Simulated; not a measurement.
# BaRhDy2O5, r2SCAN: a self-consistent calculation at fixed positions

Program: an electronic-structure code (development build), plane waves with its own PAW datasets. The cell is a known structure type with other elements put in, at an estimated volume. It was generated, and needn't be a real material.

## Input

Lengths are in Å, energies in eV and positions fractional. Keys for the starting density, mixing and convergence are left out.

```yaml
crystal:
  lattice:
    - [0.0, 5.889198, 0.0]
    - [3.846277, 0.0, 0.0]
    - [1.923139, 2.944599, -5.786237]
  atoms:
    - { symbol: Ba, position: [0.0, 0.0, 0.0] }
    - { symbol: Rh, position: [0.5, 0.5, 0.0] }
    - { symbol: Dy, position: [0.7029, 0.2029, 0.5942] }
    - { symbol: Dy, position: [0.2971, 0.7971, 0.4058] }
    - { symbol: O, position: [0.112, 0.352, 0.296] }
    - { symbol: O, position: [0.592, 0.352, 0.296] }
    - { symbol: O, position: [0.888, 0.648, 0.704] }
    - { symbol: O, position: [0.408, 0.648, 0.704] }
    - { symbol: O, position: [0.5, 0.0, 0.0] }
kpoints:
  mp_grid: { grid: [4, 5, 3], shift: [0.0, 0.5, 0.5] }
magnetization:
  spin_polarized: false
scf:
  occupations: { method: gaussian, width: 0.0399 }
  lower_state_search: standard
hamiltonian:
  pseudopotentials: { kind: paw }
  xc: r2scan
basis:
  ecutwfc: 500
```

## Result

- Free energy: -36460.2752 eV per cell, -4051.1417 eV per atom (its zero depends on the PAW datasets)
- Energy extrapolated to zero smearing: -36460.2579 eV per cell
- Valence electrons: 97
- k-points at the start of the run: 31
- Spin: not polarised

Electrons near each atom are the smooth valence density's integral over a sphere (radii in Å: Ba 1.40, Rh 1.40, Dy 1.40, O 0.95). The spheres may overlap, only waves up to 11 Å⁻¹ are summed, and the values aren't ionic charges.

| Atom | Electrons |
|---|---|
| Ba 1 | 7.35 |
| Rh 2 | 16.63 |
| Dy 3 | 17.91 |
| Dy 4 | 17.91 |
| O 5 | 5.66 |
| O 6 | 5.66 |
| O 7 | 5.66 |
| O 8 | 5.66 |
| O 9 | 5.87 |

Long-wave Fourier components of the smooth valence density, as its integral over the cell times exp(-iG·r), in electrons:

| h k l | d, Å | Re | Im |
|---|---|---|---|
| 0 0 1 | 5.786 | -7.38 | 0.00 |
| 1 0 0 | 5.249 | -23.8 | 0.00 |
| 1 0 1 | 5.249 | -23.8 | 0.00 |
| 0 1 0 | 3.650 | -6.29 | 0.00 |
| 0 1 1 | 3.650 | -6.35 | 0.00 |
| 1 0 2 | 3.227 | 9.68 | 0.00 |
| 1 0 -1 | 3.227 | 9.68 | 0.00 |
| 1 -1 0 | 3.220 | -15.1 | 0.00 |
| 1 1 1 | 3.220 | -15.1 | 0.00 |
| 2 0 1 | 2.945 | 25.2 | 0.00 |
| 0 0 2 | 2.893 | 12.4 | 0.00 |
| 1 1 2 | 2.814 | 28.5 | 0.00 |
| 1 -1 1 | 2.814 | 28.5 | 0.00 |
| 1 -1 -1 | 2.814 | 28.5 | 0.00 |

This state isn't known to be the ground state.
